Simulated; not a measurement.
# Na5Sr2F8Ga2Y3S8, a composed functional: a self-consistent calculation at fixed positions

Program: an electronic-structure code (development build), plane waves with its own PAW datasets. The cell is a stack of two films. It was generated, and needn't be a real material.

## Input

Lengths are in Å, energies in eV and positions fractional. Keys for the starting density, mixing and convergence are left out.

```yaml
crystal:
  lattice:
    - [6.184305, 0.011595, 0.002144]
    - [-0.275021, 8.153934, -0.053069]
    - [0.004697, -0.084426, 13.533173]
  atoms:
    - { symbol: Na, position: [0.062648, 0.406176, 0.07032] }
    - { symbol: Na, position: [0.962917, 0.136511, 0.250221] }
    - { symbol: Na, position: [0.451085, 0.118956, 0.349366] }
    - { symbol: Na, position: [0.573445, 0.382951, 0.169877] }
    - { symbol: Sr, position: [0.529634, 0.683232, 0.332541] }
    - { symbol: Sr, position: [0.013013, 0.818944, 0.108202] }
    - { symbol: F, position: [0.493791, 0.670103, 0.087737] }
    - { symbol: F, position: [0.571254, 0.965608, 0.151294] }
    - { symbol: F, position: [0.068562, 0.833494, 0.347484] }
    - { symbol: F, position: [0.019729, 0.591891, 0.268296] }
    - { symbol: F, position: [0.263096, 0.391776, 0.35549] }
    - { symbol: F, position: [0.863392, 0.152185, 0.077253] }
    - { symbol: F, position: [0.278769, 0.128323, 0.072569] }
    - { symbol: F, position: [0.745654, 0.39586, 0.348152] }
    - { symbol: Ga, position: [0.605762, 0.526825, 0.84051] }
    - { symbol: Ga, position: [0.771812, 0.998735, 0.665746] }
    - { symbol: "Y", position: [0.185568, 0.270793, 0.750991] }
    - { symbol: "Y", position: [0.209958, 0.812884, 0.755928] }
    - { symbol: "Y", position: [0.205493, 0.996724, 0.501973] }
    - { symbol: S, position: [0.968659, 0.498178, 0.821013] }
    - { symbol: S, position: [0.424398, 0.023258, 0.65685] }
    - { symbol: S, position: [0.427321, 0.294603, 0.9137] }
    - { symbol: S, position: [0.43562, 0.557796, 0.668323] }
    - { symbol: S, position: [0.40812, 0.743048, 0.910913] }
    - { symbol: S, position: [0.949082, 0.754652, 0.595765] }
    - { symbol: S, position: [0.984964, 0.049497, 0.805523] }
    - { symbol: S, position: [0.943635, 0.254761, 0.598517] }
    - { symbol: Na, position: [0.679258, 0.50407, 0.491517] }
kpoints:
  mp_grid: { grid: [3, 3, 2], shift: [0.0, 0.0, 0.0] }
magnetization:
  spin_polarized: false
scf:
  occupations: { method: methfessel_paxton, width: 0.0885 }
  lower_state_search: "off"
hamiltonian:
  pseudopotentials: { kind: paw }
  xc: { exchange: r2scan, correlation: pbe }
basis:
  ecutwfc: 500
```

## Result

- Free energy: -47456.4147 eV per cell, -1694.8720 eV per atom (its zero depends on the PAW datasets)
- Energy extrapolated to zero smearing: -47456.4116 eV per cell
- Valence electrons: 228
- k-points at the start of the run: 10
- Spin: not polarised

Electrons near each atom are the smooth valence density's integral over a sphere (radii in Å: Na 1.40, Sr 1.40, F 0.96, Ga 1.40, Y 1.40, S 1.32). The spheres may overlap, only waves up to 11 Å⁻¹ are summed, and the values aren't ionic charges.

| Atom | Electrons |
|---|---|
| Na 1 | 8.13 |
| Na 2 | 8.12 |
| Na 3 | 8.21 |
| Na 4 | 8.09 |
| Sr 5 | 7.84 |
| Sr 6 | 7.81 |
| F 7 | 6.65 |
| F 8 | 6.61 |
| F 9 | 6.66 |
| F 10 | 6.66 |
| F 11 | 6.66 |
| F 12 | 6.68 |
| F 13 | 6.63 |
| F 14 | 6.71 |
| Ga 15 | 11.99 |
| Ga 16 | 12.11 |
| Y 17 | 9.13 |
| Y 18 | 8.99 |
| Y 19 | 8.76 |
| S 20 | 5.40 |
| S 21 | 5.66 |
| S 22 | 5.21 |
| S 23 | 5.31 |
| S 24 | 5.31 |
| S 25 | 5.30 |
| S 26 | 5.64 |
| S 27 | 5.35 |
| Na 28 | 8.29 |

Long-wave Fourier components of the smooth valence density, as its integral over the cell times exp(-iG·r), in electrons:

| h k l | d, Å | Re | Im |
|---|---|---|---|
| 0 0 1 | 13.532 | -0.26 | -5.20 |
| 0 1 0 | 8.154 | -0.62 | -7.42 |
| 0 1 -1 | 7.024 | -3.60 | -8.83 |
| 0 1 1 | 6.945 | -15.2 | 0.92 |
| 0 0 2 | 6.766 | -31.5 | -9.59 |
| 1 0 0 | 6.181 | 1.46 | -5.30 |
| 1 0 1 | 5.623 | 0.48 | -3.49 |
| 1 0 -1 | 5.622 | -9.52 | -5.03 |
| 0 1 -2 | 5.240 | 2.64 | 31.0 |
| 0 1 2 | 5.175 | -2.80 | -32.5 |
| 1 -1 0 | 5.003 | 16.9 | -7.50 |
| 1 1 0 | 4.852 | 19.5 | -18.6 |
| 1 -1 1 | 4.705 | -8.98 | 28.2 |
| 1 -1 -1 | 4.680 | 9.63 | 6.94 |

This state isn't known to be the ground state.
